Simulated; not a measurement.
# Ti2Te2, PBE +U: a self-consistent calculation at fixed positions

Program: an electronic-structure code (development build), plane waves with its own PAW datasets. The cell is a known structure type with other elements put in, at an estimated volume. It was generated, and needn't be a real material.

## Input

Lengths are in Å, energies in eV and positions fractional. Keys for the starting density, mixing and convergence are left out.

```yaml
crystal:
  lattice:
    - [3.2009202, 3.2009202, 0.0]
    - [-3.2009202, 3.2009202, 0.0]
    - [0.0, 0.0, 6.4018404]
  atoms:
    - { symbol: Ti, position: [0.0, 0.0, 0.0], spin: 2.0 }
    - { symbol: Ti, position: [0.5, 0.5, 0.5], spin: 2.0 }
    - { symbol: Te, position: [0.5, 0.0, 0.25] }
    - { symbol: Te, position: [0.0, 0.5, 0.75] }
kpoints:
  mp_grid: { grid: [4, 4, 3], shift: [0.0, 0.0, 0.5] }
magnetization:
  spin_polarized: true
scf:
  occupations: { method: fermi_dirac, width: 0.0829 }
hamiltonian:
  pseudopotentials: { kind: paw }
  xc: pbe
  hubbard:
    projectors: all-electron-ortho-atomic
    sites: [{ species: Ti, l: d, u_eff: 6.36 }]
basis:
  ecutwfc: 420
```

## Result

- Free energy: -18955.0290 eV per cell, -4738.7573 eV per atom (its zero depends on the PAW datasets)
- Energy extrapolated to zero smearing: -18955.0290 eV per cell
- Valence electrons: 56
- k-points at the start of the run: 12
- Spin: collinear
- Total spin moment of the cell: about 4.0 μB

Electrons near each atom are the smooth valence density's integral over a sphere (radii in Å: Ti 1.40, Te 1.40). The spheres may overlap, only waves up to 11 Å⁻¹ are summed, and the values aren't ionic charges. The spin moments are the program's own, from other spheres that don't overlap.

| Atom | Electrons | Spin moment, μB |
|---|---|---|
| Ti 1 | 10.64 | 1.68 |
| Ti 2 | 10.64 | 1.68 |
| Te 3 | 14.39 | -0.04 |
| Te 4 | 14.39 | -0.04 |

Long-wave Fourier components of the smooth valence density, as its integral over the cell times exp(-iG·r), in electrons:

| h k l | d, Å | Re | Im |
|---|---|---|---|
| 0 1 1 | 3.696 | 16.6 | -22.4 |
| 0 1 -1 | 3.696 | 16.6 | 22.4 |
| 1 0 1 | 3.696 | 16.6 | 22.4 |
| 1 0 -1 | 3.696 | 16.6 | -22.4 |
| 0 0 2 | 3.201 | -4.60 | 0.00 |
| 1 1 0 | 3.201 | -4.60 | 0.00 |
| 1 -1 0 | 3.201 | -4.60 | 0.00 |
| 0 2 0 | 2.263 | 25.3 | 0.00 |
| 1 1 2 | 2.263 | 25.3 | 0.00 |
| 1 1 -2 | 2.263 | 25.3 | 0.00 |
| 1 -1 2 | 2.263 | 25.3 | 0.00 |
| 1 -1 -2 | 2.263 | 25.3 | 0.00 |
| 2 0 0 | 2.263 | 25.3 | 0.00 |
| 0 1 3 | 1.930 | 9.41 | 11.2 |

This state isn't known to be the ground state.
